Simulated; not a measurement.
# Ca2Cl2F2, a composed functional: a self-consistent calculation at fixed positions

Program: an electronic-structure code (development build), plane waves with its own PAW datasets. The cell is a slab in vacuum. It was generated, and needn't be a real material.

## Input

Lengths are in Å, energies in eV and positions fractional. Keys for the starting density, mixing and convergence are left out.

```yaml
crystal:
  lattice:
    - [3.984029, 0.0, 0.0]
    - [-0.191421, -3.87093, 0.0]
    - [0.0, 0.0, 22.39740934]
  atoms:
    - { symbol: Ca, position: [0.25665, 0.257978, 0.44057725] }
    - { symbol: Ca, position: [0.807989, 0.769594, 0.62049182] }
    - { symbol: Cl, position: [0.296258, 0.267954, 0.5724393] }
    - { symbol: Cl, position: [0.770506, 0.757862, 0.4888301] }
    - { symbol: F, position: [0.245621, 0.73901, 0.38340034] }
    - { symbol: F, position: [0.745956, 0.249957, 0.37950818] }
kpoints:
  mp_grid: { grid: [5, 5, 1], shift: [0.0, 0.5, 0.0] }
magnetization:
  spin_polarized: false
scf:
  occupations: { method: fermi_dirac }
  lower_state_search: "off"
hamiltonian:
  pseudopotentials: { kind: paw }
  xc: { exchange: r2scan, correlation: pbe }
efield:
  axis: 3
  dipole_correction: true
basis:
  ecutwfc: 500
```

## Result

- Free energy: -7437.7963 eV per cell, -1239.6327 eV per atom (its zero depends on the PAW datasets)
- Energy extrapolated to zero smearing: -7437.7335 eV per cell
- Valence electrons: 48
- k-points at the start of the run: 13
- Spin: not polarised

Electrons near each atom are the smooth valence density's integral over a sphere (radii in Å: Ca 1.40, Cl 1.28, F 0.96). The spheres may overlap, only waves up to 11 Å⁻¹ are summed, and the values aren't ionic charges.

| Atom | Electrons |
|---|---|
| Ca 1 | 8.40 |
| Ca 2 | 8.24 |
| Cl 3 | 6.25 |
| Cl 4 | 6.28 |
| F 5 | 6.61 |
| F 6 | 6.57 |

Long-wave Fourier components of the smooth valence density, as the integral over the cell of the density times exp(-iG·r), in electrons:

| h k l | d, Å | Re | Im |
|---|---|---|---|
| 0 0 1 | 22.397 | -39.6 | -3.90 |
| 0 0 2 | 11.199 | 19.1 | 6.66 |
| 0 0 3 | 7.466 | 2.70 | -7.10 |
| 0 0 4 | 5.599 | -16.0 | 5.02 |
| 0 0 5 | 4.479 | 16.9 | -1.90 |
| 1 0 0 | 3.979 | 1.37 | -0.33 |
| 1 0 1 | 3.918 | -5.12 | 2.26 |
| 1 0 -1 | 3.918 | 3.35 | 0.12 |
| 0 1 0 | 3.871 | -0.24 | -0.07 |
| 0 1 1 | 3.814 | -4.30 | 1.50 |
| 0 1 -1 | 3.814 | 4.84 | 0.09 |
| 1 0 2 | 3.749 | 6.13 | -4.23 |
| 1 0 -2 | 3.749 | -6.61 | -1.50 |
| 0 0 6 | 3.733 | -8.18 | -0.14 |

This state isn't known to be the ground state.
